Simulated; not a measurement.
# LuBi2O4Br, a composed functional: a self-consistent calculation at fixed positions

Program: an electronic-structure code (development build), plane waves with its own PAW datasets. The cell is a known structure type with other elements put in, then strained and with its atoms displaced. It was generated, and needn't be a real material.

## Input

Lengths are in Å, energies in eV and positions fractional. Keys for the starting density, mixing and convergence are left out.

```yaml
crystal:
  lattice:
    - [3.862521, 0.004858, 0.034478]
    - [0.004858, 3.839706, -0.003013]
    - [0.08093, -0.007071, 9.078489]
  atoms:
    - { symbol: Lu, position: [0.997273, 0.004618, 0.003752] }
    - { symbol: Bi, position: [0.481436, 0.493017, 0.723596] }
    - { symbol: Bi, position: [0.491178, 0.510585, 0.277727] }
    - { symbol: O, position: [0.482355, 0.004474, 0.835871] }
    - { symbol: O, position: [0.989367, 0.494588, 0.84234] }
    - { symbol: O, position: [0.494369, 0.002803, 0.170367] }
    - { symbol: O, position: [0.996451, 0.496798, 0.162242] }
    - { symbol: Br, position: [0.995613, 0.964143, 0.495773] }
kpoints:
  mp_grid: { grid: [5, 5, 2], shift: [0.0, 0.0, 0.0] }
magnetization:
  spin_polarized: false
scf:
  occupations: { method: fermi_dirac }
  lower_state_search: "off"
hamiltonian:
  pseudopotentials: { kind: paw }
  xc: { exchange: { rpw86: 0.31, b88: 0.69 }, correlation: pbe }
basis:
  ecutwfc: 420
```

## Result

- Free energy: -44772.8743 eV per cell, -5596.6093 eV per atom (its zero depends on the PAW datasets)
- Energy extrapolated to zero smearing: -44772.8742 eV per cell
- Valence electrons: 86
- k-points at the start of the run: 26
- Spin: not polarised

Electrons near each atom are the smooth valence density's integral over a sphere (radii in Å: Lu 1.40, Bi 1.40, O 0.95, Br 1.40). The spheres may overlap, only waves up to 11 Å⁻¹ are summed, and the values aren't ionic charges.

| Atom | Electrons |
|---|---|
| Lu 1 | 22.78 |
| Bi 2 | 12.83 |
| Bi 3 | 12.86 |
| O 4 | 5.72 |
| O 5 | 5.71 |
| O 6 | 5.74 |
| O 7 | 5.72 |
| Br 8 | 6.11 |

Long-wave Fourier components of the smooth valence density, as its integral over the cell times exp(-iG·r), in electrons:

| h k l | d, Å | Re | Im |
|---|---|---|---|
| 0 0 1 | 9.077 | 24.7 | -0.91 |
| 0 0 2 | 4.539 | -5.05 | -0.18 |
| 1 0 0 | 3.862 | 4.27 | -1.51 |
| 0 1 0 | 3.840 | 4.08 | 0.07 |
| 1 0 1 | 3.577 | 19.3 | -0.11 |
| 0 1 -1 | 3.538 | 16.8 | -1.10 |
| 0 1 1 | 3.534 | 18.9 | -2.26 |
| 1 0 -1 | 3.531 | 17.9 | 0.82 |
| 0 0 3 | 3.026 | 3.94 | -0.62 |
| 1 0 2 | 2.968 | 35.1 | 0.92 |
| 0 1 -2 | 2.934 | 33.5 | 0.88 |
| 0 1 2 | 2.929 | 33.0 | -0.53 |
| 1 0 -2 | 2.916 | 34.6 | 2.58 |
| 1 1 0 | 2.726 | 15.6 | 0.40 |

This state isn't known to be the ground state.
